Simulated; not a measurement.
# Cr6Ge2Ga2, PBE: a self-consistent calculation at fixed positions

Program: an electronic-structure code (development build), plane waves with its own PAW datasets. The cell is a known structure type with other elements put in, at an estimated volume. It was generated, and needn't be a real material.

## Input

Lengths are in Å, energies in eV and positions fractional. Keys for the starting density, mixing and convergence are left out.

```yaml
crystal:
  lattice:
    - [5.633741, 0.0, 0.0]
    - [0.0, 5.633741, 0.0]
    - [0.0, 0.0, 4.205129]
  atoms:
    - { symbol: Cr, position: [0.2041, 0.7041, 0.0655] }
    - { symbol: Cr, position: [0.7041, 0.7959, 0.9345] }
    - { symbol: Cr, position: [0.7959, 0.2959, 0.0655] }
    - { symbol: Cr, position: [0.2959, 0.2041, 0.9345] }
    - { symbol: Ge, position: [0.0, 0.5, 0.548] }
    - { symbol: Ge, position: [0.5, 0.0, 0.452] }
    - { symbol: Cr, position: [0.0, 0.0, 0.5] }
    - { symbol: Cr, position: [0.5, 0.5, 0.5] }
    - { symbol: Ga, position: [0.0, 0.0, 0.0] }
    - { symbol: Ga, position: [0.5, 0.5, 0.0] }
kpoints:
  mp_grid: { grid: [3, 3, 4], shift: [0.0, 0.0, 0.5] }
magnetization:
  spin_polarized: false
scf:
  occupations: { method: fermi_dirac }
  lower_state_search: "off"
hamiltonian:
  pseudopotentials: { kind: paw }
  xc: pbe
basis:
  ecutwfc: 420
```

## Result

- Free energy: -36407.2046 eV per cell, -3640.7205 eV per atom (its zero depends on the PAW datasets)
- Energy extrapolated to zero smearing: -36406.9712 eV per cell
- Valence electrons: 138
- k-points at the start of the run: 6
- Spin: not polarised

Electrons near each atom are the smooth valence density's integral over a sphere (radii in Å: Cr 1.40, Ge 1.40, Ga 1.40). The spheres may overlap, only waves up to 11 Å⁻¹ are summed, and the values aren't ionic charges.

| Atom | Electrons |
|---|---|
| Cr 1 | 14.06 |
| Cr 2 | 14.06 |
| Cr 3 | 14.06 |
| Cr 4 | 14.06 |
| Ge 5 | 12.97 |
| Ge 6 | 12.97 |
| Cr 7 | 13.85 |
| Cr 8 | 13.85 |
| Ga 9 | 14.54 |
| Ga 10 | 14.54 |

Long-wave Fourier components of the smooth valence density, as its integral over the cell times exp(-iG·r), in electrons:

| h k l | d, Å | Re | Im |
|---|---|---|---|
| 0 0 1 | 4.205 | 18.5 | 0.00 |
| 1 1 0 | 3.984 | 17.2 | 0.00 |
| 1 -1 0 | 3.984 | 17.2 | 0.00 |
| 0 1 1 | 3.370 | 0.00 | -1.43 |
| 0 1 -1 | 3.370 | 0.00 | 1.43 |
| 1 0 1 | 3.370 | 0.00 | 1.43 |
| 1 0 -1 | 3.370 | 0.00 | -1.43 |
| 1 1 1 | 2.892 | 14.9 | -13.6 |
| 1 1 -1 | 2.892 | 14.9 | 13.6 |
| 1 -1 1 | 2.892 | 14.9 | 13.6 |
| 1 -1 -1 | 2.892 | 14.9 | -13.6 |
| 0 2 0 | 2.817 | 24.1 | 0.00 |
| 2 0 0 | 2.817 | 24.1 | 0.00 |
| 1 2 0 | 2.519 | -17.2 | 0.00 |

This state isn't known to be the ground state.
